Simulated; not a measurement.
# La2GeMgO5, PBE: a self-consistent calculation at fixed positions

Program: an electronic-structure code (development build), plane waves with its own PAW datasets. The cell is a crystal's, with a point defect. It was generated, and needn't be a real material.

## Input

Lengths are in Å, energies in eV and positions fractional. Keys for the starting density, mixing and convergence are left out.

```yaml
crystal:
  lattice:
    - [2.899074, 1.593736, 4.5396]
    - [-2.722453, 1.605662, 4.425765]
    - [0.098638, -3.273996, 4.5094]
  atoms:
    - { symbol: La, position: [0.751092, 0.732706, 0.769962] }
    - { symbol: Ge, position: [0.502299, 0.527498, 0.500308] }
    - { symbol: Mg, position: [0.963952, 0.021474, 0.013798] }
    - { symbol: O, position: [0.687854, 0.269826, 0.783354] }
    - { symbol: O, position: [0.779584, 0.666287, 0.260945] }
    - { symbol: O, position: [0.245427, 0.807186, 0.674263] }
    - { symbol: O, position: [0.219829, 0.327667, 0.720575] }
    - { symbol: O, position: [0.749624, 0.220693, 0.322817] }
    - { symbol: La, position: [0.244794, 0.253585, 0.232232] }
kpoints:
  mp_grid: { grid: [4, 4, 4], shift: [0.0, 0.5, 0.5] }
magnetization:
  spin_polarized: false
scf:
  occupations: { method: fermi_dirac }
  lower_state_search: "off"
hamiltonian:
  pseudopotentials: { kind: paw }
  xc: pbe
total_charge: 1
basis:
  ecutwfc: 420
```

## Result

- Free energy: -21577.5143 eV per cell, -2397.5016 eV per atom (its zero depends on the PAW datasets)
- Energy extrapolated to zero smearing: -21577.4918 eV per cell
- Valence electrons: 75
- k-points at the start of the run: 32
- Spin: not polarised

Electrons near each atom are the smooth valence density's integral over a sphere (radii in Å: La 1.40, Ge 1.40, Mg 1.40, O 0.95). The spheres may overlap, only waves up to 11 Å⁻¹ are summed, and the values aren't ionic charges.

| Atom | Electrons |
|---|---|
| La 1 | 8.05 |
| Ge 2 | 14.76 |
| Mg 3 | 9.39 |
| O 4 | 5.71 |
| O 5 | 5.80 |
| O 6 | 5.71 |
| O 7 | 5.66 |
| O 8 | 5.68 |
| La 9 | 8.08 |

Long-wave Fourier components of the smooth valence density, as its integral over the cell times exp(-iG·r), in electrons:

| h k l | d, Å | Re | Im |
|---|---|---|---|
| 1 0 0 | 4.615 | -2.99 | 7.05 |
| 0 0 1 | 4.599 | -6.72 | 4.49 |
| 0 1 0 | 4.526 | -6.91 | -5.02 |
| 1 1 1 | 4.489 | -8.46 | 7.44 |
| 1 0 1 | 4.028 | 21.0 | 0.81 |
| 1 1 0 | 3.928 | 12.1 | -1.49 |
| 0 1 1 | 3.886 | 11.1 | -4.21 |
| 0 1 -1 | 2.817 | 18.0 | -2.31 |
| 1 -1 0 | 2.809 | 17.1 | 0.63 |
| 1 0 -1 | 2.808 | 9.96 | 5.08 |
| 2 1 1 | 2.807 | 18.6 | -2.76 |
| 1 1 2 | 2.784 | 20.2 | 0.24 |
| 1 2 1 | 2.719 | 11.3 | -3.16 |
| 2 0 1 | 2.426 | 6.19 | -0.24 |

This state isn't known to be the ground state.
